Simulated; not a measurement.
# CrAgF3, PBE0: a self-consistent calculation at fixed positions

Program: an electronic-structure code (development build), plane waves with its own PAW datasets. The cell is a known structure type with other elements put in, at an estimated volume. It was generated, and needn't be a real material.

## Input

Lengths are in Å, energies in eV and positions fractional. Keys for the starting density, mixing and convergence are left out.

```yaml
crystal:
  lattice:
    - [3.871118, 0.0, 0.0]
    - [0.0, 3.871118, 0.0]
    - [0.0, 0.0, 3.871118]
  atoms:
    - { symbol: Cr, position: [0.5, 0.5, 0.5], spin: 3.0 }
    - { symbol: Ag, position: [0.0, 0.0, 0.0] }
    - { symbol: F, position: [0.5, 0.5, 0.0] }
    - { symbol: F, position: [0.0, 0.5, 0.5] }
    - { symbol: F, position: [0.5, 0.0, 0.5] }
kpoints:
  mp_grid: { grid: [3, 3, 3], shift: [0, 0, 0] }
magnetization:
  spin_polarized: true
scf:
  occupations: { method: fermi_dirac }
hamiltonian:
  pseudopotentials: { kind: paw }
  xc: pbe0
basis:
  ecutwfc: 420
```

## Result

The hybrid ran on the mesh above. Its free energy and density were then corrected to a 5×5×5 mesh, by adding the change that a PBE run showed between the two meshes.

- Free energy: -13395.6544 eV per cell, -2679.1309 eV per atom (its zero depends on the PAW datasets)
- Valence electrons: 54
- k-points at the start of the run: 4
- Spin: collinear
- Total spin moment of the cell: about 3.8 μB

Electrons near each atom are the smooth valence density's integral over a sphere (radii in Å: Cr 1.40, Ag 1.40, F 0.96). The spheres may overlap, only waves up to 11 Å⁻¹ are summed, and the values aren't ionic charges. The spin moments are the program's own, from other spheres that don't overlap.

| Atom | Electrons | Spin moment, μB |
|---|---|---|
| Cr 1 | 14.20 | 2.96 |
| Ag 2 | 17.81 | 0.05 |
| F 3 | 6.81 | 0.03 |
| F 4 | 6.81 | 0.03 |
| F 5 | 6.81 | 0.03 |

Long-wave Fourier components of the smooth valence density, as its integral over the cell times exp(-iG·r), in electrons:

| h k l | d, Å | Re | Im |
|---|---|---|---|
| 0 0 1 | 3.871 | -2.04 | 0.00 |
| 0 1 0 | 3.871 | -2.04 | 0.00 |
| 1 0 0 | 3.871 | -2.04 | 0.00 |
| 0 1 1 | 2.737 | 15.5 | 0.00 |
| 0 1 -1 | 2.737 | 15.5 | 0.00 |
| 1 0 1 | 2.737 | 15.5 | 0.00 |
| 1 0 -1 | 2.737 | 15.5 | 0.00 |
| 1 1 0 | 2.737 | 15.5 | 0.00 |
| 1 -1 0 | 2.737 | 15.5 | 0.00 |
| 1 1 1 | 2.235 | 15.7 | 0.00 |
| 1 1 -1 | 2.235 | 15.7 | 0.00 |
| 1 -1 1 | 2.235 | 15.7 | 0.00 |
| 1 -1 -1 | 2.235 | 15.7 | 0.00 |
| 0 0 2 | 1.936 | 26.2 | 0.00 |

This state isn't known to be the ground state. A hybrid can settle in a wrong state on a partly filled d or f shell, so these values are doubtful.
